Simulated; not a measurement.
# Pd4Zr2B4, a composed functional: a self-consistent calculation at fixed positions

Program: an electronic-structure code (development build), plane waves with its own PAW datasets. The cell is disordered. It was generated, and needn't be a real material.

## Input

Lengths are in Å, energies in eV and positions fractional. Keys for the starting density, mixing and convergence are left out.

```yaml
crystal:
  lattice:
    - [4.789494, 0.238386, 0.923188]
    - [-0.539878, 5.688124, 0.206484]
    - [-0.3011, -0.17559, 4.276028]
  atoms:
    - { symbol: Pd, position: [0.895816, 0.360518, 0.304412] }
    - { symbol: Pd, position: [0.653315, 0.054385, 0.558585] }
    - { symbol: Pd, position: [0.17678, 0.680418, 0.101622] }
    - { symbol: Pd, position: [0.364433, 0.471534, 0.509563] }
    - { symbol: Zr, position: [0.769284, 0.57541, 0.817164] }
    - { symbol: Zr, position: [0.353855, 0.235177, 0.017247] }
    - { symbol: B, position: [0.520312, 0.880688, 0.962793] }
    - { symbol: B, position: [0.470274, 0.799828, 0.354005] }
    - { symbol: B, position: [0.980437, 0.001003, 0.21439] }
    - { symbol: B, position: [0.97374, 0.086803, 0.821408] }
kpoints:
  mp_grid: { grid: [4, 3, 4], shift: [0.0, 0.5, 0.0] }
magnetization:
  spin_polarized: false
scf:
  occupations: { method: fermi_dirac }
  lower_state_search: "off"
hamiltonian:
  pseudopotentials: { kind: paw }
  xc: { exchange: { b88: 0.12, slater: 0.88 }, correlation: lda }
basis:
  ecutwfc: 420
```

## Result

- Free energy: -36266.2715 eV per cell, -3626.6271 eV per atom (its zero depends on the PAW datasets)
- Energy extrapolated to zero smearing: -36266.1987 eV per cell
- Valence electrons: 108
- k-points at the start of the run: 26
- Spin: not polarised

Electrons near each atom are the smooth valence density's integral over a sphere (radii in Å: Pd 1.40, Zr 1.40, B 1.15). The spheres may overlap, only waves up to 11 Å⁻¹ are summed, and the values aren't ionic charges.

| Atom | Electrons |
|---|---|
| Pd 1 | 18.21 |
| Pd 2 | 18.38 |
| Pd 3 | 18.25 |
| Pd 4 | 18.03 |
| Zr 5 | 10.53 |
| Zr 6 | 10.83 |
| B 7 | 3.42 |
| B 8 | 3.34 |
| B 9 | 3.09 |
| B 10 | 2.87 |

Long-wave Fourier components of the smooth valence density, as its integral over the cell times exp(-iG·r), in electrons:

| h k l | d, Å | Re | Im |
|---|---|---|---|
| 0 1 0 | 5.713 | -18.2 | -8.47 |
| 1 0 0 | 4.846 | -4.24 | -1.10 |
| 0 0 1 | 4.260 | -7.24 | -10.7 |
| 1 -1 0 | 3.766 | -17.8 | 11.2 |
| 1 1 0 | 3.629 | 2.46 | 15.7 |
| 0 1 1 | 3.426 | -2.75 | 21.5 |
| 0 1 -1 | 3.405 | 2.32 | 4.62 |
| 1 0 1 | 3.405 | 3.16 | -28.1 |
| 1 0 -1 | 3.028 | 20.6 | 0.25 |
| 1 -1 1 | 2.953 | 3.72 | -3.97 |
| 1 1 1 | 2.897 | -9.11 | -15.2 |
| 0 2 0 | 2.857 | 8.57 | -5.38 |
| 1 -1 -1 | 2.707 | -4.04 | -32.9 |
| 1 1 -1 | 2.645 | 2.03 | -1.00 |

This state isn't known to be the ground state.
